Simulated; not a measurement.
# Ga2Y, a composed functional: a self-consistent calculation at fixed positions

Program: an electronic-structure code (development build), plane waves with its own PAW datasets. The cell is strained, with displaced atoms. It was generated, and needn't be a real material.

## Input

Lengths are in Å, energies in eV and positions fractional. Keys for the starting density, mixing and convergence are left out.

```yaml
crystal:
  lattice:
    - [2.088569, 3.737934, -0.021871]
    - [-2.130625, 3.762215, -0.025643]
    - [0.003683, -0.026787, 4.263828]
  atoms:
    - { symbol: Ga, position: [0.342086, 0.352562, 0.497868] }
    - { symbol: Ga, position: [0.690281, 0.631743, 0.492616] }
    - { symbol: "Y", position: [0.954117, 0.031509, 0.987831] }
kpoints:
  mp_grid: { grid: [3, 3, 3], shift: [0, 0, 0] }
magnetization:
  spin_polarized: false
scf:
  occupations: { method: gaussian, width: 0.0714 }
hamiltonian:
  pseudopotentials: { kind: paw }
  xc: { exchange: pbe, correlation: pbe, exx: { coeff: 0.325 } }
basis:
  ecutwfc: 420
```

## Result

The hybrid ran on the mesh above. Its free energy and density were then corrected to a 5×5×4 mesh, by adding the change that a PBE run showed between the two meshes.

- Free energy: -11420.7043 eV per cell, -3806.9014 eV per atom (its zero depends on the PAW datasets)
- Valence electrons: 37
- k-points at the start of the run: 14
- Spin: not polarised

Electrons near each atom are the smooth valence density's integral over a sphere (radii in Å: Ga 1.40, Y 1.40). The spheres may overlap, only waves up to 11 Å⁻¹ are summed, and the values aren't ionic charges.

| Atom | Electrons |
|---|---|
| Ga 1 | 12.23 |
| Ga 2 | 12.22 |
| Y 3 | 8.70 |

Long-wave Fourier components of the smooth valence density, as its integral over the cell times exp(-iG·r), in electrons:

| h k l | d, Å | Re | Im |
|---|---|---|---|
| 0 0 1 | 4.264 | -14.1 | -0.08 |
| 1 1 0 | 3.750 | -1.52 | 1.00 |
| 0 1 0 | 3.695 | -6.69 | -1.90 |
| 1 0 0 | 3.659 | -3.18 | 2.74 |
| 1 1 -1 | 2.833 | 11.9 | -0.52 |
| 0 1 -1 | 2.803 | 15.5 | -1.07 |
| 1 1 1 | 2.798 | 11.2 | 0.63 |
| 1 0 -1 | 2.783 | 12.2 | -0.03 |
| 0 1 1 | 2.782 | 16.0 | 0.34 |
| 1 0 1 | 2.770 | 12.6 | 1.06 |
| 1 2 0 | 2.161 | 17.3 | -0.40 |
| 2 1 0 | 2.140 | 17.3 | -1.02 |
| 0 0 2 | 2.132 | 17.7 | 1.35 |
| 1 -1 0 | 2.110 | 16.6 | -0.67 |

This state isn't known to be the ground state.
